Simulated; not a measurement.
# SnHgTl2Se4, a composed functional: a self-consistent calculation at fixed positions

Program: an electronic-structure code (development build), plane waves with its own PAW datasets. The cell is a known structure type with other elements put in, then strained and with its atoms displaced. It was generated, and needn't be a real material.

## Input

Lengths are in Å, energies in eV and positions fractional. Keys for the starting density, mixing and convergence are left out.

```yaml
crystal:
  lattice:
    - [-3.841457, 4.107644, 3.415192]
    - [3.790349, -4.102336, 3.349697]
    - [3.664298, 3.925177, -3.40903]
  atoms:
    - { symbol: Sn, position: [0.480542, 0.520224, 0.061479] }
    - { symbol: Hg, position: [0.982576, 0.992095, 0.981376] }
    - { symbol: Tl, position: [0.464724, 0.923872, 0.507474] }
    - { symbol: Tl, position: [0.036511, 0.49067, 0.497868] }
    - { symbol: Se, position: [0.490402, 0.491644, 0.584132] }
    - { symbol: Se, position: [0.395812, 0.049177, 0.938312] }
    - { symbol: Se, position: [0.906952, 0.899839, 0.34152] }
    - { symbol: Se, position: [0.064474, 0.447482, 0.030869] }
kpoints:
  mp_grid: { grid: [4, 4, 4], shift: [0.0, 0.5, 0.0] }
magnetization:
  spin_polarized: false
scf:
  occupations: { method: fermi_dirac }
  lower_state_search: "off"
hamiltonian:
  pseudopotentials: { kind: paw }
  xc: { exchange: rpw86, correlation: lda }
basis:
  ecutwfc: 420
```

## Result

- Free energy: -65527.6479 eV per cell, -8190.9560 eV per atom (its zero depends on the PAW datasets)
- Energy extrapolated to zero smearing: -65527.6357 eV per cell
- Valence electrons: 124
- k-points at the start of the run: 32
- Spin: not polarised

Electrons near each atom are the smooth valence density's integral over a sphere (radii in Å: Sn 1.40, Hg 1.40, Tl 1.40, Se 1.40). The spheres may overlap, only waves up to 11 Å⁻¹ are summed, and the values aren't ionic charges.

| Atom | Electrons |
|---|---|
| Sn 1 | 12.37 |
| Hg 2 | 18.62 |
| Tl 3 | 11.34 |
| Tl 4 | 11.31 |
| Se 5 | 14.97 |
| Se 6 | 15.08 |
| Se 7 | 15.17 |
| Se 8 | 15.12 |

Long-wave Fourier components of the smooth valence density, as the integral over the cell of the density times exp(-iG·r), in electrons:

| h k l | d, Å | Re | Im |
|---|---|---|---|
| 1 -1 0 | 5.589 | 17.7 | 6.81 |
| 0 0 1 | 5.339 | 13.6 | -4.00 |
| 1 0 0 | 5.175 | 4.95 | -11.1 |
| 0 1 -1 | 5.170 | 4.61 | -11.8 |
| 1 0 -1 | 5.046 | 5.93 | 6.16 |
| 0 1 0 | 4.969 | 1.99 | 4.94 |
| 1 -1 1 | 4.013 | 12.9 | -9.93 |
| 1 -1 -1 | 3.724 | 0.71 | 4.43 |
| 1 1 -1 | 3.382 | -9.13 | -2.76 |
| 2 -1 0 | 3.191 | -0.92 | 29.3 |
| 1 -2 1 | 3.169 | 5.99 | -32.8 |
| 0 1 -2 | 3.094 | -1.05 | -41.8 |
| 2 -1 -1 | 3.084 | 2.15 | 22.1 |
| 1 0 1 | 3.078 | 18.2 | -24.3 |

This state isn't known to be the ground state.
